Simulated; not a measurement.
# AuONa, r2SCAN: a self-consistent calculation at fixed positions

Program: an electronic-structure code (development build), plane waves with its own PAW datasets. The system is an isolated atom, molecule or cluster in a periodic box.

## Input

Lengths are in Å, energies in eV and positions fractional. Keys for the starting density, mixing and convergence are left out.

```yaml
crystal:
  lattice:
    - [11.300613, 0.0, 0.0]
    - [0.0, 12.627557, 0.0]
    - [0.0, 0.0, 12.693537]
  atoms:
    - { symbol: Au, position: [0.460956509, 0.412517729, 0.437362893] }
    - { symbol: O, position: [0.519340312, 0.555420994, 0.410373505] }
    - { symbol: Na, position: [0.539043491, 0.587482271, 0.589626495] }
kpoints:
  mp_grid: { grid: [1, 1, 1], shift: [0.0, 0.0, 0.0] }
magnetization:
  spin_polarized: false
scf:
  occupations: { method: cold, width: 0.029 }
  lower_state_search: "off"
hamiltonian:
  pseudopotentials: { kind: paw }
  xc: r2scan
basis:
  ecutwfc: 500
```

## Result

- Free energy: -15216.2270 eV per cell, -5072.0757 eV per atom (its zero depends on the PAW datasets)
- Energy extrapolated to zero smearing: -15216.2270 eV per cell
- Valence electrons: 34
- k-points at the start of the run: 1
- Spin: not polarised

Electrons near each atom are the smooth valence density's integral over a sphere (radii in Å: Au 1.40, O 0.95, Na 1.40). The spheres may overlap, only waves up to 11 Å⁻¹ are summed, and the values aren't ionic charges.

| Atom | Electrons |
|---|---|
| Au 1 | 17.81 |
| O 2 | 5.49 |
| Na 3 | 8.16 |

Long-wave Fourier components of the smooth valence density, as its integral over the cell times exp(-iG·r), in electrons:

| h k l | d, Å | Re | Im |
|---|---|---|---|
| 0 0 1 | 12.694 | -29.5 | -6.18 |
| 0 1 0 | 12.628 | -28.9 | -3.21 |
| 1 0 0 | 11.301 | -32.1 | -1.70 |
| 0 1 1 | 8.952 | 20.4 | 8.63 |
| 0 1 -1 | 8.952 | 29.6 | -2.09 |
| 1 0 1 | 8.440 | 25.6 | 7.45 |
| 1 0 -1 | 8.440 | 30.1 | -4.08 |
| 1 1 0 | 8.421 | 23.8 | 4.17 |
| 1 -1 0 | 8.421 | 30.7 | -1.51 |
| 1 1 1 | 7.017 | -14.4 | -8.85 |
| 1 1 -1 | 7.017 | -26.8 | 0.31 |
| 1 -1 1 | 7.017 | -29.1 | -3.85 |
| 1 -1 -1 | 7.017 | -24.2 | 7.02 |
| 0 0 2 | 6.347 | 18.0 | 10.3 |

This state isn't known to be the ground state.
